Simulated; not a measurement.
# O2TiLi, PBE with spin-orbit coupling: a self-consistent calculation at fixed positions

Program: an electronic-structure code (development build), plane waves with its own PAW datasets. The cell is a known structure type with other elements put in, at an estimated volume. It was generated, and needn't be a real material.

## Input

Lengths are in Å, energies in eV and positions fractional. Keys for the starting density, mixing and convergence are left out.

```yaml
crystal:
  lattice:
    - [2.88259175, 0.0, 0.0]
    - [-1.44129537, 2.49639722, 0.0]
    - [-1.44129537, 0.83213275, 4.7744496]
  atoms:
    - { symbol: O, position: [0.2417, 0.7583, 0.7251] }
    - { symbol: O, position: [0.7583, 0.2417, 0.2749] }
    - { symbol: Ti, position: [0.5, 0.5, 0.5], spin: 1, spin_axis: [-0.248, -0.4902, -0.83559] }
    - { symbol: Li, position: [0.0, 0.0, 0.0] }
kpoints:
  mp_grid: { grid: [7, 7, 4], shift: [0.5, 0.5, 0.0] }
magnetization:
  noncollinear: true
  spin_orbit: true
scf:
  occupations: { method: methfessel_paxton, width: 0.0629 }
hamiltonian:
  pseudopotentials: { kind: paw_fr }
  xc: pbe
basis:
  ecutwfc: 420
```

## Result

- Free energy: -3844.4804 eV per cell, -961.1201 eV per atom (its zero depends on the PAW datasets)
- Energy extrapolated to zero smearing: -3844.4804 eV per cell
- Valence electrons: 27
- k-points at the start of the run: 99
- Spin: spinor wavefunctions
- Total spin moment of the cell: about (-0.1, -0.2, -0.3) μB

Electrons near each atom are the smooth valence density's integral over a sphere (radii in Å: O 0.95, Ti 1.40, Li 1.40). The spheres may overlap, only waves up to 11 Å⁻¹ are summed, and the values aren't ionic charges. The spin moments are the program's own, under a smooth weight round each atom that overlaps its neighbours', so an atom can show some of a neighbour's spin and they needn't add up to the total.

| Atom | Electrons | Spin moment (x, y, z), μB |
|---|---|---|
| O 1 | 5.82 | -0.02, -0.03, -0.06 |
| O 2 | 5.82 | -0.02, -0.03, -0.06 |
| Ti 3 | 12.18 | -0.07, -0.14, -0.23 |
| Li 4 | 3.41 | 0.00, 0.00, -0.01 |

Long-wave Fourier components of the smooth valence density, as its integral over the cell times exp(-iG·r), in electrons:

| h k l | d, Å | Re | Im |
|---|---|---|---|
| 0 0 1 | 4.774 | -8.84 | 0.00 |
| 1 0 0 | 2.459 | -4.06 | 0.00 |
| 1 -1 -1 | 2.459 | -4.06 | 0.00 |
| 0 1 0 | 2.459 | -4.06 | 0.00 |
| 0 0 2 | 2.387 | 0.45 | 0.00 |
| 1 0 -1 | 2.357 | 0.13 | 0.00 |
| 1 -1 0 | 2.357 | 0.13 | 0.00 |
| 0 1 1 | 2.357 | 0.13 | 0.00 |
| 1 0 1 | 2.048 | 12.7 | 0.00 |
| 1 -1 -2 | 2.048 | 12.7 | 0.00 |
| 0 1 -1 | 2.048 | 12.7 | 0.00 |
| 1 0 -2 | 1.882 | -1.58 | 0.00 |
| 1 -1 1 | 1.882 | -1.57 | 0.00 |
| 0 1 2 | 1.882 | -1.58 | 0.00 |

This state isn't known to be the ground state.
